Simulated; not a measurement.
# Se4AsNb2, a composed functional: a self-consistent calculation at fixed positions

Program: an electronic-structure code (development build), plane waves with its own PAW datasets. The cell is a known structure type with other elements put in, at an estimated volume. It was generated, and needn't be a real material.

## Input

Lengths are in Å, energies in eV and positions fractional. Keys for the starting density, mixing and convergence are left out.

```yaml
crystal:
  lattice:
    - [0.0, 3.569368, 0.0]
    - [4.075119, -1.784684, 5.634228]
    - [3.117962, 0.0, -5.634228]
  atoms:
    - { symbol: Se, position: [0.6353, 0.2706, 0.9746] }
    - { symbol: Se, position: [0.3647, 0.7294, 0.0254] }
    - { symbol: As, position: [0.0, 0.0, 0.0] }
    - { symbol: Se, position: [0.899, 0.798, 0.554] }
    - { symbol: Se, position: [0.101, 0.202, 0.446] }
    - { symbol: Nb, position: [0.2575, 0.515, 0.32] }
    - { symbol: Nb, position: [0.7425, 0.485, 0.68] }
kpoints:
  mp_grid: { grid: [5, 3, 3], shift: [0.5, 0.0, 0.5] }
magnetization:
  spin_polarized: false
scf:
  occupations: { method: fermi_dirac, width: 0.0624 }
  lower_state_search: "off"
hamiltonian:
  pseudopotentials: { kind: paw }
  xc: { exchange: { pbe: 0.4, rpw86: 0.6 }, correlation: pbe }
basis:
  ecutwfc: 420
```

## Result

- Free energy: -35988.1217 eV per cell, -5141.1602 eV per atom (its zero depends on the PAW datasets)
- Energy extrapolated to zero smearing: -35988.1109 eV per cell
- Valence electrons: 105
- k-points at the start of the run: 23
- Spin: not polarised

Electrons near each atom are the smooth valence density's integral over a sphere (radii in Å: Se 1.40, As 1.40, Nb 1.40). The spheres may overlap, only waves up to 11 Å⁻¹ are summed, and the values aren't ionic charges.

| Atom | Electrons |
|---|---|
| Se 1 | 15.10 |
| Se 2 | 15.10 |
| As 3 | 13.95 |
| Se 4 | 15.21 |
| Se 5 | 15.21 |
| Nb 6 | 11.31 |
| Nb 7 | 11.31 |

Long-wave Fourier components of the smooth valence density, as its integral over the cell times exp(-iG·r), in electrons:

| h k l | d, Å | Re | Im |
|---|---|---|---|
| 0 1 0 | 6.294 | -3.61 | 0.00 |
| 0 0 1 | 5.828 | 5.16 | 0.00 |
| 0 1 -1 | 5.634 | 13.2 | 0.00 |
| 0 1 1 | 3.584 | 5.62 | 0.00 |
| 0 2 -1 | 3.449 | 8.02 | 0.00 |
| 1 0 0 | 3.434 | 13.4 | 0.00 |
| 1 -1 0 | 3.434 | 13.4 | 0.00 |
| 0 1 -2 | 3.217 | 2.34 | 0.00 |
| 0 2 0 | 3.147 | -15.9 | 0.00 |
| 1 0 -1 | 3.121 | -1.17 | 0.00 |
| 1 -1 1 | 3.121 | -1.17 | 0.00 |
| 0 0 2 | 2.914 | 38.5 | 0.00 |
| 1 0 1 | 2.819 | -37.6 | 0.00 |
| 1 -1 -1 | 2.819 | -37.6 | 0.00 |

This state isn't known to be the ground state.
